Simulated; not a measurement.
# Al6F2Bi2, a composed functional: a self-consistent calculation at fixed positions

Program: an electronic-structure code (development build), plane waves with its own PAW datasets. The cell is a known structure type with other elements put in, at an estimated volume. It was generated, and needn't be a real material.

## Input

Lengths are in Å, energies in eV and positions fractional. Keys for the starting density, mixing and convergence are left out.

```yaml
crystal:
  lattice:
    - [2.864877, 4.962111, 0.0]
    - [-2.864877, 4.962111, 0.0]
    - [-2.864877, 1.654033, 5.503036]
  atoms:
    - { symbol: Al, position: [0.436, 0.758, 0.288] }
    - { symbol: Al, position: [0.806, 0.148, 0.288] }
    - { symbol: Al, position: [0.046, 0.518, 0.288] }
    - { symbol: Al, position: [0.564, 0.242, 0.712] }
    - { symbol: Al, position: [0.194, 0.852, 0.712] }
    - { symbol: Al, position: [0.954, 0.482, 0.712] }
    - { symbol: F, position: [0.36, 0.28, 0.08] }
    - { symbol: F, position: [0.64, 0.72, 0.92] }
    - { symbol: Bi, position: [0.16, 0.68, 0.48] }
    - { symbol: Bi, position: [0.84, 0.32, 0.52] }
kpoints:
  mp_grid: { grid: [4, 4, 3], shift: [0.0, 0.0, 0.5] }
magnetization:
  spin_polarized: false
scf:
  occupations: { method: fermi_dirac }
  lower_state_search: "off"
hamiltonian:
  pseudopotentials: { kind: paw }
  xc: { exchange: r2scan, correlation: pbe }
basis:
  ecutwfc: 500
```

## Result

- Free energy: -29640.3150 eV per cell, -2964.0315 eV per atom (its zero depends on the PAW datasets)
- Energy extrapolated to zero smearing: -29640.2326 eV per cell
- Valence electrons: 62
- k-points at the start of the run: 26
- Spin: not polarised

Electrons near each atom are the smooth valence density's integral over a sphere (radii in Å: Al 1.40, F 0.96, Bi 1.40). The spheres may overlap, only waves up to 11 Å⁻¹ are summed, and the values aren't ionic charges.

| Atom | Electrons |
|---|---|
| Al 1 | 3.04 |
| Al 2 | 3.05 |
| Al 3 | 3.04 |
| Al 4 | 3.04 |
| Al 5 | 3.05 |
| Al 6 | 3.04 |
| F 7 | 6.69 |
| F 8 | 6.69 |
| Bi 9 | 14.56 |
| Bi 10 | 14.56 |

Long-wave Fourier components of the smooth valence density, as its integral over the cell times exp(-iG·r), in electrons:

| h k l | d, Å | Re | Im |
|---|---|---|---|
| 0 0 1 | 5.503 | -15.0 | 0.00 |
| 0 1 1 | 4.752 | 5.24 | 0.00 |
| 1 1 0 | 4.752 | 5.25 | 0.00 |
| 1 0 0 | 4.752 | 5.25 | 0.00 |
| 1 0 -1 | 4.253 | -12.1 | 0.00 |
| 1 1 1 | 4.253 | -12.1 | 0.00 |
| 0 1 0 | 4.253 | -12.1 | 0.00 |
| 0 1 2 | 3.173 | -20.9 | 0.00 |
| 1 1 -1 | 3.173 | -20.9 | 0.00 |
| 1 0 1 | 3.173 | -20.8 | 0.00 |
| 1 2 1 | 2.865 | 24.8 | 0.00 |
| 1 -1 -1 | 2.865 | 24.8 | 0.00 |
| 2 1 0 | 2.865 | 24.8 | 0.00 |
| 0 0 2 | 2.752 | 18.3 | 0.00 |

This state isn't known to be the ground state.
